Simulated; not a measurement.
# La2Os4, a composed functional: a self-consistent calculation at fixed positions

Program: an electronic-structure code (development build), plane waves with its own PAW datasets. The cell is disordered. It was generated, and needn't be a real material.

## Input

Lengths are in Å, energies in eV and positions fractional. Keys for the starting density, mixing and convergence are left out.

```yaml
crystal:
  lattice:
    - [5.122339, -0.453965, -0.119458]
    - [-1.30813, 4.169842, -0.411831]
    - [-0.035168, 0.157381, 6.361069]
  atoms:
    - { symbol: La, position: [0.566276, 0.488156, 0.364615] }
    - { symbol: La, position: [0.151679, 0.781515, 0.130061] }
    - { symbol: Os, position: [0.163795, 0.276108, 0.809807] }
    - { symbol: Os, position: [0.422001, 0.909077, 0.676793] }
    - { symbol: Os, position: [0.73598, 0.062683, 0.029246] }
    - { symbol: Os, position: [0.698407, 0.515257, 0.810641] }
kpoints:
  mp_grid: { grid: [4, 5, 3], shift: [0.0, 0.0, 0.5] }
magnetization:
  spin_polarized: false
scf:
  occupations: { method: fermi_dirac }
  lower_state_search: "off"
hamiltonian:
  pseudopotentials: { kind: paw }
  xc: { exchange: r2scan, correlation: pbesol }
basis:
  ecutwfc: 500
```

## Result

- Free energy: -58187.1630 eV per cell, -9697.8605 eV per atom (its zero depends on the PAW datasets)
- Energy extrapolated to zero smearing: -58187.0375 eV per cell
- Valence electrons: 86
- k-points at the start of the run: 31
- Spin: not polarised

Electrons near each atom are the smooth valence density's integral over a sphere (radii in Å: La 1.40, Os 1.40). The spheres may overlap, only waves up to 11 Å⁻¹ are summed, and the values aren't ionic charges.

| Atom | Electrons |
|---|---|
| La 1 | 8.40 |
| La 2 | 8.56 |
| Os 3 | 14.89 |
| Os 4 | 14.92 |
| Os 5 | 15.13 |
| Os 6 | 15.07 |

Long-wave Fourier components of the smooth valence density, as its integral over the cell times exp(-iG·r), in electrons:

| h k l | d, Å | Re | Im |
|---|---|---|---|
| 0 0 1 | 6.336 | 18.1 | 23.4 |
| 1 0 0 | 4.752 | -12.1 | 4.95 |
| 0 1 0 | 4.048 | 2.26 | -3.06 |
| 1 0 -1 | 3.919 | 5.84 | 14.3 |
| 1 -1 0 | 3.903 | -2.27 | 1.07 |
| 1 0 1 | 3.694 | 13.8 | 3.83 |
| 0 1 -1 | 3.554 | -1.11 | -4.03 |
| 1 -1 1 | 3.374 | -1.50 | 8.59 |
| 0 1 1 | 3.284 | 10.4 | -8.21 |
| 1 -1 -1 | 3.275 | 0.00 | 4.28 |
| 0 0 2 | 3.168 | -11.4 | 1.85 |
| 1 0 -2 | 2.714 | 7.47 | 7.32 |
| 1 1 0 | 2.626 | -1.11 | -9.68 |
| 0 1 -2 | 2.607 | -0.68 | 16.9 |

This state isn't known to be the ground state.
